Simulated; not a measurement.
# Pt2N4Rb2, ωPBEh: a self-consistent calculation at fixed positions

Program: an electronic-structure code (development build), plane waves with its own PAW datasets. The cell is a known structure type with other elements put in, then strained and with its atoms displaced. It was generated, and needn't be a real material.

## Input

Lengths are in Å, energies in eV and positions fractional. Keys for the starting density, mixing and convergence are left out.

```yaml
crystal:
  lattice:
    - [4.936597, 0.02682, -0.01834]
    - [2.434577, -6.164478, -0.051387]
    - [0.020834, -0.038142, -5.622741]
  atoms:
    - { symbol: Pt, position: [0.992791, 0.99841, 0.750309] }
    - { symbol: Pt, position: [0.991966, 0.011024, 0.240945] }
    - { symbol: "N", position: [0.090726, 0.794484, 0.005679] }
    - { symbol: "N", position: [0.898624, 0.20351, 0.498232] }
    - { symbol: "N", position: [0.890484, 0.213175, 0.999842] }
    - { symbol: "N", position: [0.115541, 0.781936, 0.506937] }
    - { symbol: Rb, position: [0.31221, 0.391588, 0.734368] }
    - { symbol: Rb, position: [0.68526, 0.608565, 0.253439] }
kpoints:
  mp_grid: { grid: [3, 2, 2], shift: [0, 0, 0] }
magnetization:
  spin_polarized: false
scf:
  occupations: { method: fermi_dirac }
hamiltonian:
  pseudopotentials: { kind: paw }
  xc: wpbeh
basis:
  ecutwfc: 420
```

## Result

The hybrid ran on the mesh above. Its free energy and density were then corrected to a 4×3×3 mesh, by adding the change that a PBE run showed between the two meshes.

- Free energy: -33094.6771 eV per cell, -4136.8346 eV per atom (its zero depends on the PAW datasets)
- Valence electrons: 74
- k-points at the start of the run: 8
- Spin: not polarised

Electrons near each atom are the smooth valence density's integral over a sphere (radii in Å: Pt 1.40, N 1.02, Rb 1.40). The spheres may overlap, only waves up to 11 Å⁻¹ are summed, and the values aren't ionic charges.

| Atom | Electrons |
|---|---|
| Pt 1 | 17.87 |
| Pt 2 | 17.92 |
| N 3 | 4.94 |
| N 4 | 4.97 |
| N 5 | 4.97 |
| N 6 | 4.81 |
| Rb 7 | 7.49 |
| Rb 8 | 7.49 |

Long-wave Fourier components of the smooth valence density, as its integral over the cell times exp(-iG·r), in electrons:

| h k l | d, Å | Re | Im |
|---|---|---|---|
| 0 1 0 | 6.177 | 24.7 | -0.83 |
| 0 0 1 | 5.622 | 0.05 | -0.01 |
| 1 0 0 | 4.601 | 37.0 | 1.39 |
| 1 1 0 | 4.567 | 38.2 | 0.74 |
| 0 1 1 | 4.186 | 7.59 | 0.13 |
| 0 1 -1 | 4.130 | -4.78 | -0.01 |
| 1 1 1 | 3.566 | -10.0 | -0.24 |
| 1 0 1 | 3.564 | 10.6 | 1.12 |
| 1 0 -1 | 3.558 | -8.25 | 0.95 |
| 1 1 -1 | 3.524 | 11.2 | -0.11 |
| 1 -1 0 | 3.179 | 24.4 | 1.91 |
| 1 2 0 | 3.145 | 23.5 | -0.35 |
| 0 2 0 | 3.089 | 11.4 | -1.61 |
| 0 0 2 | 2.811 | -14.9 | -2.12 |

This state isn't known to be the ground state.
